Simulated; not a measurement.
# Dy2Cs2Se5Zn2, a composed functional +U: a self-consistent calculation at fixed positions

Program: an electronic-structure code (development build), plane waves with its own PAW datasets. The cell is a crystal's, with a point defect. It was generated, and needn't be a real material.

## Input

Lengths are in Å, energies in eV and positions fractional. Keys for the starting density, mixing and convergence are left out.

```yaml
crystal:
  lattice:
    - [4.14324, 0.001725, 0.012101]
    - [2.068325, -7.836622, -0.006131]
    - [-0.031981, -0.016858, -10.935452]
  atoms:
    - { symbol: Dy, position: [0.999201, 0.985408, 0.015489] }
    - { symbol: Dy, position: [0.994697, 0.999812, 0.49796] }
    - { symbol: Cs, position: [0.761871, 0.487652, 0.759531] }
    - { symbol: Cs, position: [0.278977, 0.460967, 0.243157] }
    - { symbol: Se, position: [0.351932, 0.250692, 0.940383] }
    - { symbol: Se, position: [0.613783, 0.771528, 0.442] }
    - { symbol: Se, position: [0.658014, 0.757886, 0.056634] }
    - { symbol: Se, position: [0.034447, 0.902184, 0.752646] }
    - { symbol: Se, position: [0.957282, 0.082203, 0.241067] }
    - { symbol: Zn, position: [0.451128, 0.101171, 0.76231] }
    - { symbol: Zn, position: [0.566129, 0.914349, 0.233111] }
kpoints:
  mp_grid: { grid: [5, 3, 2], shift: [0.5, 0.5, 0.0] }
magnetization:
  spin_polarized: false
scf:
  occupations: { method: gaussian, width: 0.0167 }
hamiltonian:
  pseudopotentials: { kind: paw }
  xc: { exchange: r2scan, correlation: pbesol }
  hubbard:
    projectors: all-electron-ortho-atomic
    sites: [{ species: Dy, l: f, u_eff: 4.41 }]
basis:
  ecutwfc: 500
```

## Result

- Free energy: -66736.0390 eV per cell, -6066.9126 eV per atom (its zero depends on the PAW datasets)
- Energy extrapolated to zero smearing: -66736.0390 eV per cell
- Valence electrons: 162
- k-points at the start of the run: 16
- Spin: not polarised

Electrons near each atom are the smooth valence density's integral over a sphere (radii in Å: Dy 1.40, Cs 1.40, Se 1.40, Zn 1.40). The spheres may overlap, only waves up to 11 Å⁻¹ are summed, and the values aren't ionic charges.

| Atom | Electrons |
|---|---|
| Dy 1 | 17.95 |
| Dy 2 | 17.88 |
| Cs 3 | 6.69 |
| Cs 4 | 6.71 |
| Se 5 | 15.19 |
| Se 6 | 15.16 |
| Se 7 | 15.28 |
| Se 8 | 15.11 |
| Se 9 | 15.36 |
| Zn 10 | 11.27 |
| Zn 11 | 11.50 |

Eigenvalues of the Hubbard occupation matrices (for one spin):

- Dy 1 4f: 0.00 0.01 0.77 1.00 1.00 1.00 1.00
- Dy 2 4f: 0.00 0.00 0.89 1.00 1.00 1.00 1.00

Long-wave Fourier components of the smooth valence density, as its integral over the cell times exp(-iG·r), in electrons:

| h k l | d, Å | Re | Im |
|---|---|---|---|
| 0 0 1 | 10.935 | 18.6 | -7.28 |
| 0 1 0 | 7.838 | 68.8 | 14.8 |
| 0 1 1 | 6.380 | 11.5 | -16.7 |
| 0 1 -1 | 6.361 | -10.6 | -8.05 |
| 0 0 2 | 5.468 | 3.96 | 5.51 |
| 0 1 2 | 4.491 | 14.7 | 9.56 |
| 0 1 -2 | 4.478 | -5.86 | 16.8 |
| 1 0 0 | 4.006 | 12.1 | 11.1 |
| 1 1 0 | 4.005 | 4.26 | -1.51 |
| 0 2 0 | 3.919 | 18.3 | 10.6 |
| 1 0 -1 | 3.770 | -19.6 | -9.36 |
| 1 1 -1 | 3.767 | -0.39 | 7.68 |
| 1 1 1 | 3.755 | -22.7 | 11.5 |
| 1 0 1 | 3.754 | 8.95 | -4.87 |

This state isn't known to be the ground state.
